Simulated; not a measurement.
# Li4Be2Si2O8, a composed functional: a self-consistent calculation at fixed positions

Program: an electronic-structure code (development build), plane waves with its own PAW datasets. The cell is strained, with displaced atoms. It was generated, and needn't be a real material.

## Input

Lengths are in Å, energies in eV and positions fractional. Keys for the starting density, mixing and convergence are left out.

```yaml
crystal:
  lattice:
    - [4.653258, -0.050981, 0.062361]
    - [-0.053922, 4.79293, 0.001288]
    - [0.046573, 0.00198, 6.055942]
  atoms:
    - { symbol: Li, position: [0.039449, 0.177395, 0.574565] }
    - { symbol: Li, position: [0.512552, 0.828706, 0.037858] }
    - { symbol: Li, position: [0.485421, 0.335997, 0.739395] }
    - { symbol: Li, position: [0.030258, 0.676041, 0.235908] }
    - { symbol: Be, position: [0.517757, 0.341323, 0.233765] }
    - { symbol: Be, position: [0.003352, 0.686464, 0.744153] }
    - { symbol: Si, position: [0.993536, 0.172251, 0.013821] }
    - { symbol: Si, position: [0.51994, 0.803647, 0.470489] }
    - { symbol: O, position: [0.341146, 0.159246, 0.068383] }
    - { symbol: O, position: [0.809963, 0.848685, 0.581218] }
    - { symbol: O, position: [0.42572, 0.149708, 0.434083] }
    - { symbol: O, position: [0.930634, 0.910074, 0.919947] }
    - { symbol: O, position: [0.398322, 0.666381, 0.232291] }
    - { symbol: O, position: [0.884146, 0.386143, 0.737587] }
    - { symbol: O, position: [0.873414, 0.341527, 0.226744] }
    - { symbol: O, position: [0.329592, 0.651754, 0.699324] }
kpoints:
  mp_grid: { grid: [4, 4, 3], shift: [0.0, 0.5, 0.0] }
magnetization:
  spin_polarized: false
scf:
  occupations: { method: fermi_dirac }
  lower_state_search: "off"
hamiltonian:
  pseudopotentials: { kind: paw }
  xc: { exchange: { pbe: 0.88, slater: 0.12 }, correlation: pbe }
basis:
  ecutwfc: 420
```

## Result

- Free energy: -6795.4540 eV per cell, -424.7159 eV per atom (its zero depends on the PAW datasets)
- Energy extrapolated to zero smearing: -6795.4540 eV per cell
- Valence electrons: 72
- k-points at the start of the run: 24
- Spin: not polarised

Electrons near each atom are the smooth valence density's integral over a sphere (radii in Å: Li 1.40, Be 1.31, Si 1.40, O 0.95). The spheres may overlap, only waves up to 11 Å⁻¹ are summed, and the values aren't ionic charges.

| Atom | Electrons |
|---|---|
| Li 1 | 4.78 |
| Li 2 | 5.34 |
| Li 3 | 4.19 |
| Li 4 | 4.28 |
| Be 5 | 4.93 |
| Be 6 | 5.85 |
| Si 7 | 7.49 |
| Si 8 | 6.62 |
| O 9 | 5.92 |
| O 10 | 5.99 |
| O 11 | 5.87 |
| O 12 | 6.11 |
| O 13 | 5.96 |
| O 14 | 5.83 |
| O 15 | 5.89 |
| O 16 | 5.86 |

Long-wave Fourier components of the smooth valence density, as the integral over the cell of the density times exp(-iG·r), in electrons:

| h k l | d, Å | Re | Im |
|---|---|---|---|
| 0 0 1 | 6.055 | -0.49 | 0.64 |
| 0 1 0 | 4.792 | 1.55 | -0.52 |
| 1 0 0 | 4.652 | -0.10 | -0.81 |
| 0 1 1 | 3.759 | -1.83 | -1.88 |
| 0 1 -1 | 3.756 | 5.40 | -1.31 |
| 1 0 1 | 3.727 | -0.57 | 4.91 |
| 1 0 -1 | 3.652 | 8.30 | -9.32 |
| 1 -1 0 | 3.376 | -0.86 | 2.72 |
| 1 1 0 | 3.301 | 0.38 | -1.46 |
| 0 0 2 | 3.027 | -6.25 | -8.94 |
| 1 -1 1 | 2.967 | -0.79 | 3.29 |
| 1 -1 -1 | 2.930 | 3.59 | -6.36 |
| 1 1 1 | 2.918 | -2.20 | 0.93 |
| 1 1 -1 | 2.880 | 7.18 | -5.76 |

This state isn't known to be the ground state.
